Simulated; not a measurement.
# Li2Mn2Ni2O8, PBE +U: a self-consistent calculation at fixed positions

Program: an electronic-structure code (development build), plane waves with its own PAW datasets. The cell is a known structure type with other elements put in, at an estimated volume. It was generated, and needn't be a real material.

## Input

Lengths are in Å, energies in eV and positions fractional. Keys for the starting density, mixing and convergence are left out.

```yaml
crystal:
  lattice:
    - [0.0, 5.75336659, 0.0]
    - [5.60777382, 0.0, 0.0]
    - [2.80388741, 2.87668279, -4.33706161]
  atoms:
    - { symbol: Li, position: [0.0, 0.0, 0.5], spin: 0.6 }
    - { symbol: Li, position: [0.0, 0.5, 0.5], spin: 0.6 }
    - { symbol: Mn, position: [0.0, 0.0, 0.0], spin: -3.0 }
    - { symbol: Mn, position: [0.5, 0.0, 0.0], spin: -3.0 }
    - { symbol: Ni, position: [0.636, 0.386, 0.228], spin: -1.14 }
    - { symbol: Ni, position: [0.364, 0.614, 0.772], spin: -1.14 }
    - { symbol: O, position: [0.2912, 0.2748, 0.4504], spin: 0.6 }
    - { symbol: O, position: [0.7584, 0.2748, 0.4504], spin: 0.6 }
    - { symbol: O, position: [0.7088, 0.7252, 0.5496], spin: 0.6 }
    - { symbol: O, position: [0.2416, 0.7252, 0.5496], spin: 0.6 }
    - { symbol: O, position: [0.2493, 0.2345, 0.0014], spin: 0.6 }
    - { symbol: O, position: [0.2493, 0.7641, 0.0014], spin: 0.6 }
    - { symbol: O, position: [0.7507, 0.2359, 0.9986], spin: 0.6 }
    - { symbol: O, position: [0.7507, 0.7655, 0.9986], spin: 0.6 }
kpoints:
  mp_grid: { grid: [4, 4, 4], shift: [0.0, 0.0, 0.0] }
magnetization:
  spin_polarized: true
scf:
  occupations: { method: cold, width: 0.0512 }
hamiltonian:
  pseudopotentials: { kind: paw }
  xc: pbe
  hubbard:
    projectors: atomic
    sites:
      - { species: Mn, l: d, u_eff: 2.05 }
      - { species: Ni, l: d, u_eff: 1.33 }
basis:
  ecutwfc: 420
```

## Result

- Free energy: -24417.4345 eV per cell, -1744.1025 eV per atom (its zero depends on the PAW datasets)
- Energy extrapolated to zero smearing: -24417.4343 eV per cell
- Valence electrons: 120
- k-points at the start of the run: 18
- Spin: collinear
- Total spin moment of the cell: about -0.1 μB

Electrons near each atom are the smooth valence density's integral over a sphere (radii in Å: Li 1.40, Mn 1.40, Ni 1.38, O 0.95). The spheres may overlap, only waves up to 11 Å⁻¹ are summed, and the values aren't ionic charges. The spin moments are the program's own, from other spheres that don't overlap.

| Atom | Electrons | Spin moment, μB |
|---|---|---|
| Li 1 | 3.30 | 0.02 |
| Li 2 | 3.30 | 0.02 |
| Mn 3 | 14.83 | -3.15 |
| Mn 4 | 14.83 | -3.15 |
| Ni 5 | 19.78 | 1.70 |
| Ni 6 | 19.78 | 1.70 |
| O 7 | 5.67 | 0.49 |
| O 8 | 5.67 | 0.49 |
| O 9 | 5.67 | 0.49 |
| O 10 | 5.67 | 0.49 |
| O 11 | 5.74 | 0.20 |
| O 12 | 5.74 | 0.20 |
| O 13 | 5.74 | 0.20 |
| O 14 | 5.74 | 0.20 |

Long-wave Fourier components of the smooth valence density, as its integral over the cell times exp(-iG·r), in electrons:

| h k l | d, Å | Re | Im |
|---|---|---|---|
| 1 0 0 | 4.795 | -18.0 | 0.00 |
| 1 0 1 | 4.795 | 18.0 | 0.00 |
| 0 0 1 | 4.337 | 24.8 | 0.00 |
| 1 1 0 | 2.947 | 26.7 | 0.00 |
| 1 -1 1 | 2.947 | -26.7 | 0.00 |
| 1 -1 -1 | 2.947 | 26.7 | 0.00 |
| 1 1 2 | 2.947 | -26.7 | 0.00 |
| 2 0 1 | 2.877 | -10.3 | 0.00 |
| 0 2 1 | 2.804 | 42.1 | 0.00 |
| 1 0 -1 | 2.583 | -22.4 | 0.00 |
| 1 0 2 | 2.583 | 22.4 | 0.00 |
| 0 1 2 | 2.570 | 40.7 | 0.00 |
| 0 1 -1 | 2.570 | 40.7 | 0.00 |
| 2 -1 0 | 2.455 | 32.3 | 0.00 |

This state isn't known to be the ground state.
